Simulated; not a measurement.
# Li4Co2Sn2S8, a composed functional: a self-consistent calculation at fixed positions

Program: an electronic-structure code (development build), plane waves with its own PAW datasets. The cell is strained, with displaced atoms. It was generated, and needn't be a real material.

## Input

Lengths are in Å, energies in eV and positions fractional. Keys for the starting density, mixing and convergence are left out.

```yaml
crystal:
  lattice:
    - [6.436961, -0.019771, -0.046432]
    - [-0.02094, 6.775285, -0.013184]
    - [-0.056439, -0.015587, 8.024579]
  atoms:
    - { symbol: Li, position: [0.284678, 0.171811, 0.445611] }
    - { symbol: Li, position: [0.793059, 0.844849, 0.959097] }
    - { symbol: Li, position: [0.319401, 0.65348, 0.195086] }
    - { symbol: Li, position: [0.798015, 0.332408, 0.710924] }
    - { symbol: Co, position: [0.810874, 0.326431, 0.215376] }
    - { symbol: Co, position: [0.296631, 0.661977, 0.690723] }
    - { symbol: Sn, position: [0.291118, 0.174286, 0.954055] }
    - { symbol: Sn, position: [0.795022, 0.837788, 0.449016] }
    - { symbol: S, position: [0.432756, 0.315728, 0.199677] }
    - { symbol: S, position: [0.928826, 0.680999, 0.696768] }
    - { symbol: S, position: [0.930689, 0.174835, 0.963512] }
    - { symbol: S, position: [0.43329, 0.822666, 0.455295] }
    - { symbol: S, position: [0.410323, 0.823653, 0.939114] }
    - { symbol: S, position: [0.906558, 0.151505, 0.435567] }
    - { symbol: S, position: [0.434911, 0.349042, 0.702488] }
    - { symbol: S, position: [0.928943, 0.657214, 0.204574] }
kpoints:
  mp_grid: { grid: [3, 3, 3], shift: [0.5, 0.0, 0.5] }
magnetization:
  spin_polarized: false
scf:
  occupations: { method: cold, width: 0.0526 }
  lower_state_search: "off"
hamiltonian:
  pseudopotentials: { kind: paw }
  xc: { exchange: r2scan, correlation: pbesol }
basis:
  ecutwfc: 500
```

## Result

- Free energy: -30468.7129 eV per cell, -1904.2946 eV per atom (its zero depends on the PAW datasets)
- Energy extrapolated to zero smearing: -30468.7131 eV per cell
- Valence electrons: 122
- k-points at the start of the run: 14
- Spin: not polarised

Electrons near each atom are the smooth valence density's integral over a sphere (radii in Å: Li 1.40, Co 1.39, Sn 1.40, S 1.32). The spheres may overlap, only waves up to 11 Å⁻¹ are summed, and the values aren't ionic charges.

| Atom | Electrons |
|---|---|
| Li 1 | 2.74 |
| Li 2 | 2.76 |
| Li 3 | 2.79 |
| Li 4 | 2.77 |
| Co 5 | 16.40 |
| Co 6 | 16.37 |
| Sn 7 | 12.29 |
| Sn 8 | 12.46 |
| S 9 | 5.43 |
| S 10 | 5.40 |
| S 11 | 5.46 |
| S 12 | 5.44 |
| S 13 | 5.34 |
| S 14 | 5.56 |
| S 15 | 5.37 |
| S 16 | 5.38 |

Long-wave Fourier components of the smooth valence density, as its integral over the cell times exp(-iG·r), in electrons:

| h k l | d, Å | Re | Im |
|---|---|---|---|
| 0 0 1 | 8.024 | -1.97 | -1.68 |
| 0 1 0 | 6.775 | -3.90 | -0.66 |
| 1 0 0 | 6.436 | 1.18 | 0.06 |
| 0 1 -1 | 5.187 | 18.7 | -20.7 |
| 0 1 1 | 5.167 | -17.8 | -23.6 |
| 1 0 -1 | 5.056 | -30.2 | 0.31 |
| 1 0 1 | 4.986 | 27.1 | -20.2 |
| 1 -1 0 | 4.681 | -6.01 | 5.87 |
| 1 1 0 | 4.652 | 7.93 | -1.26 |
| 1 -1 -1 | 4.057 | 5.50 | -14.3 |
| 1 1 -1 | 4.048 | 4.70 | -14.5 |
| 1 -1 1 | 4.030 | -8.35 | -6.98 |
| 0 0 2 | 4.012 | -7.53 | -3.93 |
| 1 1 1 | 4.002 | -14.5 | -7.58 |

This state isn't known to be the ground state.
